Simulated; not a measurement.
# Hf2O18Mg2Sr4LuSi2, r2SCAN: a self-consistent calculation at fixed positions

Program: an electronic-structure code (development build), plane waves with its own PAW datasets. The cell is a stack of two films. It was generated, and needn't be a real material.

## Input

Lengths are in Å, energies in eV and positions fractional. Keys for the starting density, mixing and convergence are left out.

```yaml
crystal:
  lattice:
    - [4.898242, 0.085249, -0.130644]
    - [-2.352785, 4.835927, -0.05897]
    - [-0.461979, -0.425075, 17.535013]
  atoms:
    - { symbol: Hf, position: [0.147527, 0.221579, 0.126649] }
    - { symbol: Hf, position: [0.822079, 0.557333, 0.45773] }
    - { symbol: O, position: [0.313824, 0.555716, 0.206105] }
    - { symbol: O, position: [0.984734, 0.87977, 0.539689] }
    - { symbol: O, position: [0.305272, 0.056395, 0.207658] }
    - { symbol: O, position: [0.97172, 0.383004, 0.542581] }
    - { symbol: O, position: [0.984376, 0.891625, 0.043483] }
    - { symbol: O, position: [0.648936, 0.220252, 0.37758] }
    - { symbol: O, position: [0.983655, 0.378942, 0.045288] }
    - { symbol: O, position: [0.648283, 0.715758, 0.377899] }
    - { symbol: Mg, position: [0.481025, 0.889395, 0.291437] }
    - { symbol: Mg, position: [0.137289, 0.206245, 0.624392] }
    - { symbol: O, position: [0.476237, 0.383855, 0.040262] }
    - { symbol: O, position: [0.138406, 0.716219, 0.373948] }
    - { symbol: O, position: [0.815634, 0.049706, 0.210637] }
    - { symbol: O, position: [0.477239, 0.380012, 0.540476] }
    - { symbol: Sr, position: [0.819304, 0.559784, 0.206625] }
    - { symbol: Sr, position: [0.473687, 0.880466, 0.540793] }
    - { symbol: Sr, position: [0.484307, 0.886149, 0.042168] }
    - { symbol: Sr, position: [0.148412, 0.211565, 0.375745] }
    - { symbol: Lu, position: [0.908221, 0.801714, 0.920844] }
    - { symbol: Si, position: [0.598725, 0.186307, 0.804769] }
    - { symbol: Si, position: [0.885703, 0.750463, 0.745611] }
    - { symbol: O, position: [0.785096, 0.555827, 0.829913] }
    - { symbol: O, position: [0.698422, 0.383865, 0.720588] }
    - { symbol: O, position: [0.520376, 0.04398, 0.883815] }
    - { symbol: O, position: [0.28856, 0.570202, 0.954482] }
    - { symbol: O, position: [0.054163, 0.087588, 0.801303] }
    - { symbol: O, position: [0.426174, 0.837992, 0.749414] }
kpoints:
  mp_grid: { grid: [4, 4, 1], shift: [0.0, 0.5, 0.5] }
magnetization:
  spin_polarized: false
scf:
  occupations: { method: fermi_dirac }
  lower_state_search: "off"
hamiltonian:
  pseudopotentials: { kind: paw }
  xc: r2scan
basis:
  ecutwfc: 500
```

## Result

- Free energy: -75808.5893 eV per cell, -2614.0893 eV per atom (its zero depends on the PAW datasets)
- Energy extrapolated to zero smearing: -75808.3358 eV per cell
- Valence electrons: 253
- k-points at the start of the run: 8
- Spin: not polarised

Electrons near each atom are the smooth valence density's integral over a sphere (radii in Å: Hf 1.40, O 0.95, Mg 1.40, Sr 1.40, Lu 1.40, Si 1.40). The spheres may overlap, only waves up to 11 Å⁻¹ are summed, and the values aren't ionic charges.

| Atom | Electrons |
|---|---|
| Hf 1 | 24.55 |
| Hf 2 | 24.50 |
| O 3 | 5.72 |
| O 4 | 5.73 |
| O 5 | 5.66 |
| O 6 | 5.64 |
| O 7 | 5.75 |
| O 8 | 5.71 |
| O 9 | 5.53 |
| O 10 | 5.66 |
| Mg 11 | 9.44 |
| Mg 12 | 8.92 |
| O 13 | 5.44 |
| O 14 | 5.61 |
| O 15 | 5.59 |
| O 16 | 5.57 |
| Sr 17 | 8.07 |
| Sr 18 | 8.07 |
| Sr 19 | 8.29 |
| Sr 20 | 8.06 |
| Lu 21 | 22.94 |
| Si 22 | 5.19 |
| Si 23 | 4.01 |
| O 24 | 5.96 |
| O 25 | 5.76 |
| O 26 | 5.79 |
| O 27 | 5.43 |
| O 28 | 5.59 |
| O 29 | 5.52 |

Long-wave Fourier components of the smooth valence density, as its integral over the cell times exp(-iG·r), in electrons:

| h k l | d, Å | Re | Im |
|---|---|---|---|
| 0 0 1 | 17.501 | 7.87 | -26.4 |
| 0 0 2 | 8.750 | 29.3 | 6.77 |
| 0 0 3 | 5.834 | -28.8 | -7.73 |
| 0 1 0 | 4.872 | 0.14 | 5.84 |
| 0 1 -1 | 4.753 | 35.6 | -1.92 |
| 0 1 1 | 4.636 | 11.6 | 4.85 |
| 1 0 0 | 4.434 | 28.5 | 9.51 |
| 0 0 4 | 4.375 | -4.31 | 9.59 |
| 1 0 -1 | 4.370 | 24.9 | -20.0 |
| 0 1 -2 | 4.347 | 27.8 | 18.5 |
| 1 -1 0 | 4.311 | 25.2 | -20.4 |
| 1 0 1 | 4.230 | -5.81 | -16.1 |
| 1 -1 -1 | 4.209 | 6.76 | 15.6 |
| 0 1 2 | 4.172 | -67.3 | 9.94 |

This state isn't known to be the ground state.
